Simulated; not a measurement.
# C2ONH7, r2SCAN: a self-consistent calculation at fixed positions

Program: an electronic-structure code (development build), plane waves with its own PAW datasets. The system is an isolated atom, molecule or cluster in a periodic box.

## Input

Lengths are in Å, energies in eV and positions fractional. Keys for the starting density, mixing and convergence are left out.

```yaml
crystal:
  lattice:
    - [14.329341, 0.0, 0.0]
    - [0.0, 15.926889, 0.0]
    - [0.0, 0.0, 13.738059]
  atoms:
    - { symbol: C, position: [0.551739977, 0.429339272, 0.554912994] }
    - { symbol: O, position: [0.457823142, 0.48145082, 0.573865746] }
    - { symbol: "N", position: [0.473979869, 0.558229608, 0.553238103] }
    - { symbol: C, position: [0.459831704, 0.573644024, 0.449010972] }
    - { symbol: H, position: [0.540966469, 0.359161149, 0.565235427] }
    - { symbol: H, position: [0.600796718, 0.449481876, 0.583615131] }
    - { symbol: H, position: [0.560999894, 0.435936825, 0.476928465] }
    - { symbol: H, position: [0.542193882, 0.573308602, 0.569927889] }
    - { symbol: H, position: [0.527242361, 0.552605785, 0.416384869] }
    - { symbol: H, position: [0.458310516, 0.640838851, 0.436377717] }
    - { symbol: H, position: [0.399203282, 0.54887349, 0.428169583] }
kpoints:
  mp_grid: { grid: [1, 1, 1], shift: [0.0, 0.0, 0.0] }
magnetization:
  spin_polarized: false
scf:
  occupations: { method: gaussian, width: 0.1441 }
  lower_state_search: "off"
hamiltonian:
  pseudopotentials: { kind: paw }
  xc: r2scan
basis:
  ecutwfc: 500
```

## Result

- Free energy: -1564.4127 eV per cell, -142.2193 eV per atom (its zero depends on the PAW datasets)
- Energy extrapolated to zero smearing: -1564.4127 eV per cell
- Valence electrons: 26
- k-points at the start of the run: 1
- Spin: not polarised

Electrons near each atom are the smooth valence density's integral over a sphere (radii in Å: C 1.06, O 0.95, N 1.02, H 0.66). The spheres may overlap, only waves up to 11 Å⁻¹ are summed, and the values aren't ionic charges.

| Atom | Electrons |
|---|---|
| C 1 | 4.66 |
| O 2 | 6.02 |
| N 3 | 5.88 |
| C 4 | 4.80 |
| H 5 | 0.82 |
| H 6 | 1.23 |
| H 7 | 0.90 |
| H 8 | 0.96 |
| H 9 | 0.86 |
| H 10 | 0.89 |
| H 11 | 1.00 |

Long-wave Fourier components of the smooth valence density, as its integral over the cell times exp(-iG·r), in electrons:

| h k l | d, Å | Re | Im |
|---|---|---|---|
| 0 1 0 | 15.927 | -23.4 | 1.51 |
| 1 0 0 | 14.329 | -24.3 | -1.48 |
| 0 0 1 | 13.738 | -23.5 | 4.30 |
| 1 1 0 | 10.652 | 23.7 | -0.06 |
| 1 -1 0 | 10.652 | 20.1 | 2.99 |
| 0 1 1 | 10.403 | 22.7 | -5.49 |
| 0 1 -1 | 10.403 | 19.5 | 2.71 |
| 1 0 1 | 9.917 | 21.6 | -2.75 |
| 1 0 -1 | 9.917 | 22.3 | 5.38 |
| 1 1 1 | 8.418 | -22.6 | 4.03 |
| 1 1 -1 | 8.418 | -20.1 | -3.82 |
| 1 -1 1 | 8.418 | -16.5 | 1.12 |
| 1 -1 -1 | 8.418 | -19.8 | -6.53 |
| 0 2 0 | 7.963 | 16.8 | -2.53 |

This state isn't known to be the ground state.
